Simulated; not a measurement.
# B2Sn5Ru6, r2SCAN: a self-consistent calculation at fixed positions

Program: an electronic-structure code (development build), plane waves with its own PAW datasets. The cell is a known structure type with other elements put in, at an estimated volume. It was generated, and needn't be a real material.

## Input

Lengths are in Å, energies in eV and positions fractional. Keys for the starting density, mixing and convergence are left out.

```yaml
crystal:
  lattice:
    - [3.260725, 5.647737, 0.0]
    - [-3.260725, 5.647737, 0.0]
    - [0.0, 0.0, 5.550602]
  atoms:
    - { symbol: B, position: [0.0, 0.0, 0.5] }
    - { symbol: Sn, position: [0.0, 0.5982, 0.0] }
    - { symbol: Sn, position: [0.5982, 0.4018, 0.0] }
    - { symbol: Sn, position: [0.4018, 0.0, 0.0] }
    - { symbol: B, position: [0.0, 0.0, 0.0] }
    - { symbol: Sn, position: [0.3333, 0.3334, 0.5] }
    - { symbol: Sn, position: [0.6667, 0.6666, 0.5] }
    - { symbol: Ru, position: [0.2551, 0.7449, 0.2542] }
    - { symbol: Ru, position: [0.7449, 0.0, 0.7458] }
    - { symbol: Ru, position: [0.0, 0.2551, 0.2542] }
    - { symbol: Ru, position: [0.2551, 0.7449, 0.7458] }
    - { symbol: Ru, position: [0.7449, 0.0, 0.2542] }
    - { symbol: Ru, position: [0.0, 0.2551, 0.7458] }
kpoints:
  mp_grid: { grid: [3, 3, 3], shift: [0.0, 0.0, 0.0] }
magnetization:
  spin_polarized: false
scf:
  occupations: { method: fermi_dirac, width: 0.0747 }
  lower_state_search: "off"
hamiltonian:
  pseudopotentials: { kind: paw }
  xc: r2scan
basis:
  ecutwfc: 500
```

## Result

- Free energy: -65852.0864 eV per cell, -5065.5451 eV per atom (its zero depends on the PAW datasets)
- Energy extrapolated to zero smearing: -65851.9971 eV per cell
- Valence electrons: 172
- k-points at the start of the run: 8
- Spin: not polarised

Electrons near each atom are the smooth valence density's integral over a sphere (radii in Å: B 1.15, Sn 1.40, Ru 1.40). The spheres may overlap, only waves up to 11 Å⁻¹ are summed, and the values aren't ionic charges.

| Atom | Electrons |
|---|---|
| B 1 | 3.28 |
| Sn 2 | 12.53 |
| Sn 3 | 12.53 |
| Sn 4 | 12.53 |
| B 5 | 3.28 |
| Sn 6 | 12.32 |
| Sn 7 | 12.32 |
| Ru 8 | 15.50 |
| Ru 9 | 15.50 |
| Ru 10 | 15.50 |
| Ru 11 | 15.50 |
| Ru 12 | 15.50 |
| Ru 13 | 15.50 |

Long-wave Fourier components of the smooth valence density, as its integral over the cell times exp(-iG·r), in electrons:

| h k l | d, Å | Re | Im |
|---|---|---|---|
| 0 1 0 | 5.648 | 11.5 | 0.00 |
| 1 0 0 | 5.648 | 11.5 | 0.00 |
| 1 1 0 | 5.648 | 11.5 | 0.00 |
| 0 0 1 | 5.551 | 9.38 | 0.00 |
| 0 1 1 | 3.959 | 3.08 | 0.00 |
| 0 1 -1 | 3.959 | 3.08 | 0.00 |
| 1 0 1 | 3.959 | 3.07 | 0.00 |
| 1 0 -1 | 3.959 | 3.07 | 0.00 |
| 1 1 1 | 3.959 | 3.07 | 0.00 |
| 1 1 -1 | 3.959 | 3.07 | 0.00 |
| 1 2 0 | 3.261 | -13.0 | 24.6 |
| 1 -1 0 | 3.261 | -13.0 | 24.6 |
| 2 1 0 | 3.261 | -13.0 | -24.6 |
| 0 2 0 | 2.824 | -10.6 | 0.00 |

This state isn't known to be the ground state.
